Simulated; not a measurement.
# CdGe, PBE: a self-consistent calculation at fixed positions

Program: an electronic-structure code (development build), plane waves with its own PAW datasets. The cell is a known structure type with other elements put in, then strained and with its atoms displaced. It was generated, and needn't be a real material.

## Input

Lengths are in Å, energies in eV and positions fractional. Keys for the starting density, mixing and convergence are left out.

```yaml
crystal:
  lattice:
    - [0.013669, 2.859938, 2.855625]
    - [2.865167, -0.0052, 2.874494]
    - [2.862554, 2.876194, -0.002587]
  atoms:
    - { symbol: Cd, position: [0.014603, 0.013266, 0.97438] }
    - { symbol: Ge, position: [0.254257, 0.231023, 0.252181] }
kpoints:
  mp_grid: { grid: [6, 5, 5], shift: [0.0, 0.0, 0.0] }
magnetization:
  spin_polarized: false
scf:
  occupations: { method: fermi_dirac }
  lower_state_search: "off"
hamiltonian:
  pseudopotentials: { kind: paw }
  xc: pbe
basis:
  ecutwfc: 420
```

## Result

- Free energy: -12547.9115 eV per cell, -6273.9558 eV per atom (its zero depends on the PAW datasets)
- Energy extrapolated to zero smearing: -12547.8907 eV per cell
- Valence electrons: 34
- k-points at the start of the run: 76
- Spin: not polarised

Electrons near each atom are the smooth valence density's integral over a sphere (radii in Å: Cd 1.40, Ge 1.40). The spheres may overlap, only waves up to 11 Å⁻¹ are summed, and the values aren't ionic charges.

| Atom | Electrons |
|---|---|
| Cd 1 | 19.05 |
| Ge 2 | 13.07 |

Long-wave Fourier components of the smooth valence density, as its integral over the cell times exp(-iG·r), in electrons:

| h k l | d, Å | Re | Im |
|---|---|---|---|
| 0 1 0 | 3.318 | 15.5 | -11.3 |
| 0 0 1 | 3.314 | 13.9 | -7.86 |
| 1 1 1 | 3.310 | 13.5 | 9.91 |
| 1 0 0 | 3.289 | 13.9 | -11.4 |
| 1 0 1 | 2.871 | 3.60 | 1.29 |
| 1 1 0 | 2.866 | 3.46 | -3.14 |
| 0 1 1 | 2.857 | 3.62 | 0.02 |
| 0 1 -1 | 2.036 | 16.5 | -1.29 |
| 1 2 1 | 2.029 | 16.6 | 0.54 |
| 1 1 2 | 2.029 | 16.6 | 1.85 |
| 1 -1 0 | 2.021 | 16.6 | -1.15 |
| 2 1 1 | 2.021 | 16.6 | -0.60 |
| 1 0 -1 | 2.018 | 16.3 | -2.42 |
| 1 0 2 | 1.734 | 7.68 | 8.14 |

This state isn't known to be the ground state.
